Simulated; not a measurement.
# Fe2C2O6, r2SCAN +U: a self-consistent calculation at fixed positions

Program: an electronic-structure code (development build), plane waves with its own PAW datasets. The cell matches entry 9016640 of the Crystallography Open Database, at 0.975 times its volume per atom.

## Input

Lengths are in Å, energies in eV and positions fractional. Keys for the starting density, mixing and convergence are left out.

```yaml
crystal:
  lattice:
    - [2.31836681, 1.33850481, 5.06047514]
    - [-2.31836681, 1.33850481, 5.06047514]
    - [0.0, -2.67701954, 5.06047514]
  atoms:
    - { symbol: Fe, position: [0.0, 0.0, 0.0], spin: 4.0 }
    - { symbol: Fe, position: [0.5, 0.5, 0.5], spin: -4.0 }
    - { symbol: C, position: [0.25, 0.25, 0.25] }
    - { symbol: C, position: [0.75, 0.75, 0.75] }
    - { symbol: O, position: [0.5241, 0.9759, 0.25] }
    - { symbol: O, position: [0.25, 0.5241, 0.9759] }
    - { symbol: O, position: [0.9759, 0.25, 0.5241] }
    - { symbol: O, position: [0.4759, 0.0241, 0.75] }
    - { symbol: O, position: [0.75, 0.4759, 0.0241] }
    - { symbol: O, position: [0.0241, 0.75, 0.4759] }
kpoints:
  mp_grid: { grid: [5, 5, 5], shift: [0.5, 0.5, 0.5] }
magnetization:
  spin_polarized: true
scf:
  occupations: { method: fermi_dirac }
hamiltonian:
  pseudopotentials: { kind: paw }
  xc: r2scan
  hubbard:
    projectors: all-electron-ortho-atomic
    sites:
      - { species: Fe, l: d, u_eff: 4.61 }
      - { species: O, l: p, u_eff: 2.12 }
basis:
  ecutwfc: 500
```

## Result

- Free energy: -12879.0216 eV per cell, -1287.9022 eV per atom (its zero depends on the PAW datasets)
- Energy extrapolated to zero smearing: -12879.0216 eV per cell
- Valence electrons: 76
- k-points at the start of the run: 63 (the crystal's symmetry wasn't imposed)
- Spin: collinear
- Total spin moment of the cell: about 0.0 μB

Electrons near each atom are the smooth valence density's integral over a sphere (radii in Å: Fe 1.40, C 1.06, O 0.95). The spheres may overlap, only waves up to 11 Å⁻¹ are summed, and the values aren't ionic charges. The spin moments are the program's own, from other spheres that don't overlap.

| Atom | Electrons | Spin moment, μB |
|---|---|---|
| Fe 1 | 15.30 | 3.54 |
| Fe 2 | 15.30 | -3.54 |
| C 3 | 6.10 | 0.00 |
| C 4 | 6.10 | 0.00 |
| O 5 | 6.08 | 0.00 |
| O 6 | 6.08 | 0.00 |
| O 7 | 6.08 | 0.00 |
| O 8 | 6.08 | 0.00 |
| O 9 | 6.08 | 0.00 |
| O 10 | 6.08 | 0.00 |

Long-wave Fourier components of the smooth valence density, as its integral over the cell times exp(-iG·r), in electrons:

| h k l | d, Å | Re | Im |
|---|---|---|---|
| 0 1 0 | 3.882 | -0.03 | 0.00 |
| 1 0 0 | 3.882 | 0.03 | 0.00 |
| 0 1 1 | 3.550 | 13.0 | 0.00 |
| 1 0 1 | 3.550 | 13.0 | 0.00 |
| 1 1 0 | 3.550 | 12.9 | 0.00 |
| 1 1 2 | 2.758 | 31.0 | 0.00 |
| 1 2 1 | 2.758 | 31.0 | 0.00 |
| 2 1 1 | 2.758 | 31.0 | 0.00 |
| 2 2 2 | 2.530 | -6.60 | 0.00 |
| 1 2 2 | 2.422 | -0.18 | 0.00 |
| 2 1 2 | 2.422 | 0.18 | 0.00 |
| 1 -1 0 | 2.318 | 12.6 | 0.00 |
| 0 1 -1 | 2.318 | 12.6 | 0.00 |
| 1 0 -1 | 2.318 | 12.6 | 0.00 |

This state isn't known to be the ground state.
